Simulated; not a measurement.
# NaCl, a composed functional: a self-consistent calculation at fixed positions

Program: an electronic-structure code (development build), plane waves with its own PAW datasets. The cell matches entry 9006386 of the Crystallography Open Database, at 0.967 times its volume per atom.

## Input

Lengths are in Å, energies in eV and positions fractional. Keys for the starting density, mixing and convergence are left out.

```yaml
crystal:
  lattice:
    - [0.0, 2.8715153, 2.8715153]
    - [2.8715153, 0.0, 2.8715153]
    - [2.8715153, 2.8715153, 0.0]
  atoms:
    - { symbol: Na, position: [0.0, 0.0, 0.0] }
    - { symbol: Cl, position: [0.5, 0.5, 0.5] }
kpoints:
  mp_grid: { grid: [5, 5, 5], shift: [0.0, 0.0, 0.0] }
magnetization:
  spin_polarized: false
scf:
  occupations: { method: fermi_dirac, width: 0.0378 }
  lower_state_search: "off"
hamiltonian:
  pseudopotentials: { kind: paw }
  xc:
    exchange: { pbe: { weight: 1.0, kappa: 1.286, mu: 0.1835 } }
    correlation: pbesol
basis:
  ecutwfc: 420
```

## Result

- Free energy: -2565.7086 eV per cell, -1282.8543 eV per atom (its zero depends on the PAW datasets)
- Energy extrapolated to zero smearing: -2565.7086 eV per cell
- Valence electrons: 16
- k-points at the start of the run: 10
- Spin: not polarised

Electrons near each atom are the smooth valence density's integral over a sphere (radii in Å: Na 1.40, Cl 1.28). The spheres may overlap, only waves up to 11 Å⁻¹ are summed, and the values aren't ionic charges.

| Atom | Electrons |
|---|---|
| Na 1 | 8.21 |
| Cl 2 | 6.24 |

Long-wave Fourier components of the smooth valence density, as its integral over the cell times exp(-iG·r), in electrons:

| h k l | d, Å | Re | Im |
|---|---|---|---|
| 0 0 1 | 3.316 | 2.84 | 0.00 |
| 0 1 0 | 3.316 | 2.84 | 0.00 |
| 1 0 0 | 3.316 | 2.84 | 0.00 |
| 1 1 1 | 3.316 | 2.84 | 0.00 |
| 0 1 1 | 2.872 | 9.86 | 0.00 |
| 1 0 1 | 2.872 | 9.86 | 0.00 |
| 1 1 0 | 2.872 | 9.86 | 0.00 |
| 0 1 -1 | 2.030 | 6.83 | 0.00 |
| 1 0 -1 | 2.030 | 6.83 | 0.00 |
| 1 1 2 | 2.030 | 6.83 | 0.00 |
| 1 -1 0 | 2.030 | 6.83 | 0.00 |
| 1 2 1 | 2.030 | 6.83 | 0.00 |
| 2 1 1 | 2.030 | 6.83 | 0.00 |
| 0 1 2 | 1.732 | 4.01 | 0.00 |

This state isn't known to be the ground state.
